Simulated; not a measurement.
# Te4Au2Cl2, r2SCAN: a self-consistent calculation at fixed positions

Program: an electronic-structure code (development build), plane waves with its own PAW datasets. The cell is strained, with displaced atoms. It was generated, and needn't be a real material.

## Input

Lengths are in Å, energies in eV and positions fractional. Keys for the starting density, mixing and convergence are left out.

```yaml
crystal:
  lattice:
    - [3.931792, -0.023946, -0.070697]
    - [2.001241, -6.103357, -0.081565]
    - [0.154284, -0.068333, -9.0098]
  atoms:
    - { symbol: Te, position: [0.59369, 0.77229, 0.971358] }
    - { symbol: Te, position: [0.448585, 0.203875, 0.438225] }
    - { symbol: Te, position: [0.41473, 0.175353, 0.072008] }
    - { symbol: Te, position: [0.593089, 0.785465, 0.533391] }
    - { symbol: Au, position: [0.068787, 0.828372, 0.728592] }
    - { symbol: Au, position: [0.890919, 0.099497, 0.251517] }
    - { symbol: Cl, position: [0.821666, 0.368107, 0.758292] }
    - { symbol: Cl, position: [0.097774, 0.695091, 0.233169] }
kpoints:
  mp_grid: { grid: [5, 3, 2], shift: [0.5, 0.0, 0.5] }
magnetization:
  spin_polarized: false
scf:
  occupations: { method: fermi_dirac }
  lower_state_search: "off"
hamiltonian:
  pseudopotentials: { kind: paw }
  xc: r2scan
total_charge: 1
basis:
  ecutwfc: 500
```

## Result

- Free energy: -56482.5580 eV per cell, -7060.3198 eV per atom (its zero depends on the PAW datasets)
- Energy extrapolated to zero smearing: -56482.5251 eV per cell
- Valence electrons: 115
- k-points at the start of the run: 15
- Spin: not polarised

Electrons near each atom are the smooth valence density's integral over a sphere (radii in Å: Te 1.40, Au 1.40, Cl 1.28). The spheres may overlap, only waves up to 11 Å⁻¹ are summed, and the values aren't ionic charges.

| Atom | Electrons |
|---|---|
| Te 1 | 13.88 |
| Te 2 | 14.14 |
| Te 3 | 14.13 |
| Te 4 | 13.99 |
| Au 5 | 17.74 |
| Au 6 | 18.21 |
| Cl 7 | 6.08 |
| Cl 8 | 6.20 |

Long-wave Fourier components of the smooth valence density, as its integral over the cell times exp(-iG·r), in electrons:

| h k l | d, Å | Re | Im |
|---|---|---|---|
| 0 0 1 | 9.005 | -1.84 | -6.37 |
| 0 1 0 | 6.090 | 30.2 | 7.62 |
| 0 1 1 | 5.080 | -28.9 | -10.4 |
| 0 1 -1 | 5.011 | 27.3 | 10.1 |
| 0 0 2 | 4.502 | -1.43 | -5.98 |
| 1 1 0 | 3.753 | -3.27 | 8.36 |
| 1 0 0 | 3.728 | -9.32 | 7.47 |
| 0 1 2 | 3.647 | 0.98 | -1.68 |
| 0 1 -2 | 3.595 | -8.46 | 5.52 |
| 1 1 1 | 3.511 | 6.34 | -3.24 |
| 1 0 1 | 3.479 | 1.66 | 3.36 |
| 1 1 -1 | 3.418 | -12.3 | -5.30 |
| 1 0 -1 | 3.410 | -2.10 | -5.43 |
| 0 2 0 | 3.045 | -36.9 | -6.18 |

This state isn't known to be the ground state.
